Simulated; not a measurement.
# Sn4O12Ba4, r2SCAN +U: a self-consistent calculation at fixed positions

Program: an electronic-structure code (development build), plane waves with its own PAW datasets. The cell is a crystal's, with a point defect. It was generated, and needn't be a real material.

## Input

Lengths are in Å, energies in eV and positions fractional. Keys for the starting density, mixing and convergence are left out.

```yaml
crystal:
  lattice:
    - [4.17336908, 4.17336908, 0.0]
    - [-4.17336908, 4.17336908, 0.0]
    - [0.0, 0.0, 8.34673816]
  atoms:
    - { symbol: Sn, position: [0.0, 0.0, 0.0] }
    - { symbol: Sn, position: [0.0, 0.0, 0.5] }
    - { symbol: Sn, position: [0.5, 0.5, 0.013112411] }
    - { symbol: Sn, position: [0.5, 0.5, 0.486887589] }
    - { symbol: O, position: [0.25, 0.75, 0.0] }
    - { symbol: O, position: [0.25, 0.75, 0.5] }
    - { symbol: O, position: [0.75, 0.25, 0.0] }
    - { symbol: O, position: [0.75, 0.25, 0.5] }
    - { symbol: O, position: [0.25, 0.25, 0.0] }
    - { symbol: O, position: [0.25, 0.25, 0.5] }
    - { symbol: O, position: [0.75, 0.75, 0.0] }
    - { symbol: O, position: [0.75, 0.75, 0.5] }
    - { symbol: O, position: [0.0, 0.0, 0.25] }
    - { symbol: O, position: [0.0, 0.0, 0.75] }
    - { symbol: O, position: [0.5, 0.5, 0.25] }
    - { symbol: O, position: [0.5, 0.5, 0.75] }
    - { symbol: Ba, position: [0.5, 0.0, 0.25] }
    - { symbol: Ba, position: [0.5, 0.0, 0.75] }
    - { symbol: Ba, position: [0.0, 0.5, 0.25] }
    - { symbol: Ba, position: [0.0, 0.5, 0.75] }
kpoints:
  mp_grid: { grid: [3, 3, 2], shift: [0.0, 0.0, 0.5] }
magnetization:
  spin_polarized: true
  initial_magnetization: 1.0
scf:
  occupations: { method: fermi_dirac, width: 0.03 }
hamiltonian:
  pseudopotentials: { kind: paw }
  xc: r2scan
  hubbard:
    projectors: all-electron-ortho-atomic
    sites: [{ species: O, l: p, u_eff: 8.03 }]
basis:
  ecutwfc: 500
total_charge: 1
```

## Result

- Free energy: -54834.2926 eV per cell, -2741.7146 eV per atom (its zero depends on the PAW datasets)
- Energy extrapolated to zero smearing: -54834.2926 eV per cell
- Valence electrons: 167
- k-points at the start of the run: 9 (the crystal's symmetry wasn't imposed)
- Spin: collinear
- Total spin moment of the cell: about -1.0 μB

Electrons near each atom are the smooth valence density's integral over a sphere (radii in Å: Sn 1.40, O 0.95, Ba 1.40). The spheres may overlap, only waves up to 11 Å⁻¹ are summed, and the values aren't ionic charges. The spin moments are the program's own, from other spheres that don't overlap.

| Atom | Electrons | Spin moment, μB |
|---|---|---|
| Sn 1 | 12.38 | 0.00 |
| Sn 2 | 12.38 | 0.00 |
| Sn 3 | 12.44 | 0.00 |
| Sn 4 | 12.44 | 0.00 |
| O 5 | 5.82 | 0.00 |
| O 6 | 5.82 | 0.00 |
| O 7 | 5.82 | 0.00 |
| O 8 | 5.82 | 0.00 |
| O 9 | 5.82 | -0.01 |
| O 10 | 5.82 | -0.01 |
| O 11 | 5.82 | -0.01 |
| O 12 | 5.82 | -0.01 |
| O 13 | 5.82 | 0.00 |
| O 14 | 5.82 | 0.00 |
| O 15 | 5.91 | 0.00 |
| O 16 | 5.52 | -0.86 |
| Ba 17 | 7.31 | 0.00 |
| Ba 18 | 7.31 | -0.01 |
| Ba 19 | 7.31 | 0.00 |
| Ba 20 | 7.31 | -0.01 |

Long-wave Fourier components of the smooth valence density, as its integral over the cell times exp(-iG·r), in electrons:

| h k l | d, Å | Re | Im |
|---|---|---|---|
| 0 0 1 | 8.347 | 0.00 | -2.29 |
| 0 1 0 | 5.902 | 0.34 | 0.00 |
| 1 0 0 | 5.902 | 0.34 | 0.00 |
| 0 1 1 | 4.819 | 0.00 | 2.05 |
| 0 1 -1 | 4.819 | 0.00 | -2.05 |
| 1 0 1 | 4.819 | 0.00 | 2.05 |
| 1 0 -1 | 4.819 | 0.00 | -2.05 |
| 0 0 2 | 4.173 | 39.5 | 0.00 |
| 1 1 0 | 4.173 | 39.1 | 0.00 |
| 1 -1 0 | 4.173 | 38.9 | 0.00 |
| 1 1 1 | 3.733 | 0.00 | -1.72 |
| 1 1 -1 | 3.733 | 0.00 | 1.72 |
| 1 -1 1 | 3.733 | 0.00 | -1.87 |
| 1 -1 -1 | 3.733 | 0.00 | 1.87 |

This state isn't known to be the ground state.
